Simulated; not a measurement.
# YSbNi, PBE: a self-consistent calculation at fixed positions

Program: an electronic-structure code (development build), plane waves with its own PAW datasets. The cell matches entry 1523479 of the Crystallography Open Database, at 1.000 times its volume per atom.

## Input

Lengths are in Å, energies in eV and positions fractional. Keys for the starting density, mixing and convergence are left out.

```yaml
crystal:
  lattice:
    - [0.0, 3.15628, 3.15628]
    - [3.15628, 0.0, 3.15628]
    - [3.15628, 3.15628, 0.0]
  atoms:
    - { symbol: "Y", position: [0.5, 0.5, 0.5] }
    - { symbol: Sb, position: [0.0, 0.0, 0.0] }
    - { symbol: Ni, position: [0.25, 0.25, 0.25] }
kpoints:
  mp_grid: { grid: [5, 5, 5], shift: [0.0, 0.0, 0.0] }
magnetization:
  spin_polarized: false
scf:
  occupations: { method: gaussian, width: 0.0107 }
  lower_state_search: "off"
hamiltonian:
  pseudopotentials: { kind: paw }
  xc: pbe
basis:
  ecutwfc: 420
```

## Result

- Free energy: -16175.5859 eV per cell, -5391.8620 eV per atom (its zero depends on the PAW datasets)
- Energy extrapolated to zero smearing: -16175.5859 eV per cell
- Valence electrons: 44
- k-points at the start of the run: 10
- Spin: not polarised

Electrons near each atom are the smooth valence density's integral over a sphere (radii in Å: Y 1.40, Sb 1.40, Ni 1.38). The spheres may overlap, only waves up to 11 Å⁻¹ are summed, and the values aren't ionic charges.

| Atom | Electrons |
|---|---|
| Y 1 | 9.04 |
| Sb 2 | 13.27 |
| Ni 3 | 17.79 |

Long-wave Fourier components of the smooth valence density, as its integral over the cell times exp(-iG·r), in electrons:

| h k l | d, Å | Re | Im |
|---|---|---|---|
| 0 0 1 | 3.645 | 3.85 | -14.9 |
| 0 1 0 | 3.645 | 3.85 | -14.9 |
| 1 0 0 | 3.645 | 3.85 | -14.9 |
| 1 1 1 | 3.645 | 3.85 | 14.9 |
| 0 1 1 | 3.156 | 0.85 | 0.00 |
| 1 0 1 | 3.156 | 0.85 | 0.00 |
| 1 1 0 | 3.156 | 0.85 | 0.00 |
| 0 1 -1 | 2.232 | 21.5 | 0.00 |
| 1 0 -1 | 2.232 | 21.5 | 0.00 |
| 1 1 2 | 2.232 | 21.5 | 0.00 |
| 1 2 1 | 2.232 | 21.5 | 0.00 |
| 1 -1 0 | 2.232 | 21.5 | 0.00 |
| 2 1 1 | 2.232 | 21.5 | 0.00 |
| 0 1 2 | 1.903 | 2.92 | 9.95 |

This state isn't known to be the ground state.
